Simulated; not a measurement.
# N2OsTiI2, PBE0: a self-consistent calculation at fixed positions

Program: an electronic-structure code (development build), plane waves with its own PAW datasets. The cell is a crystal's, with a point defect. It was generated, and needn't be a real material.

## Input

Lengths are in Å, energies in eV and positions fractional. Keys for the starting density, mixing and convergence are left out.

```yaml
crystal:
  lattice:
    - [3.980531, -0.16754, -0.031473]
    - [-0.14943, 3.520332, 0.007228]
    - [-0.071515, 0.018414, 9.061562]
  atoms:
    - { symbol: "N", position: [0.011427, 0.950779, 0.965845] }
    - { symbol: "N", position: [0.499028, 0.501468, 0.027055] }
    - { symbol: Os, position: [0.999987, 0.448716, 0.090631], spin: 2.0 }
    - { symbol: Ti, position: [0.507572, 0.983074, 0.922399], spin: 1.0 }
    - { symbol: I, position: [0.026802, 0.009253, 0.309129] }
    - { symbol: I, position: [0.496794, 0.471148, 0.688603] }
kpoints:
  mp_grid: { grid: [3, 3, 1], shift: [0, 0, 0] }
magnetization:
  spin_polarized: true
scf:
  occupations: { method: fermi_dirac }
hamiltonian:
  pseudopotentials: { kind: paw }
  xc: pbe0
total_charge: -2
basis:
  ecutwfc: 420
```

## Result

The hybrid ran on the mesh above. Its free energy and density were then corrected to a 5×5×2 mesh, by adding the change that a PBE run showed between the two meshes.

- Free energy: -29663.6282 eV per cell, -4943.9380 eV per atom (its zero depends on the PAW datasets)
- Valence electrons: 74
- k-points at the start of the run: 5
- Spin: collinear, with every site's spin moment under 0.01 μB

Electrons near each atom are the smooth valence density's integral over a sphere (radii in Å: N 1.02, Os 1.40, Ti 1.40, I 1.40). The spheres may overlap, only waves up to 11 Å⁻¹ are summed, and the values aren't ionic charges.

| Atom | Electrons |
|---|---|
| N 1 | 5.09 |
| N 2 | 5.13 |
| Os 3 | 15.44 |
| Ti 4 | 11.74 |
| I 5 | 15.44 |
| I 6 | 15.39 |

Long-wave Fourier components of the smooth valence density, as its integral over the cell times exp(-iG·r), in electrons:

| h k l | d, Å | Re | Im |
|---|---|---|---|
| 0 0 1 | 9.061 | 20.3 | -2.77 |
| 0 0 2 | 4.530 | -0.92 | -3.31 |
| 1 0 0 | 3.970 | 2.48 | -2.20 |
| 1 0 -1 | 3.657 | 3.65 | 30.7 |
| 1 0 1 | 3.615 | 0.20 | -28.7 |
| 0 1 0 | 3.511 | -1.98 | -4.04 |
| 0 1 1 | 3.277 | -2.42 | -9.81 |
| 0 1 -1 | 3.270 | -0.16 | 10.1 |
| 0 0 3 | 3.020 | 23.9 | -0.94 |
| 1 0 -2 | 3.009 | -1.36 | -0.89 |
| 1 0 2 | 2.963 | 0.31 | 3.57 |
| 0 1 2 | 2.779 | -4.32 | 30.1 |
| 0 1 -2 | 2.771 | 4.32 | -26.3 |
| 1 -1 0 | 2.747 | 10.2 | 0.04 |

This state isn't known to be the ground state. A hybrid can settle in a wrong state on a partly filled d or f shell, so these values are doubtful.
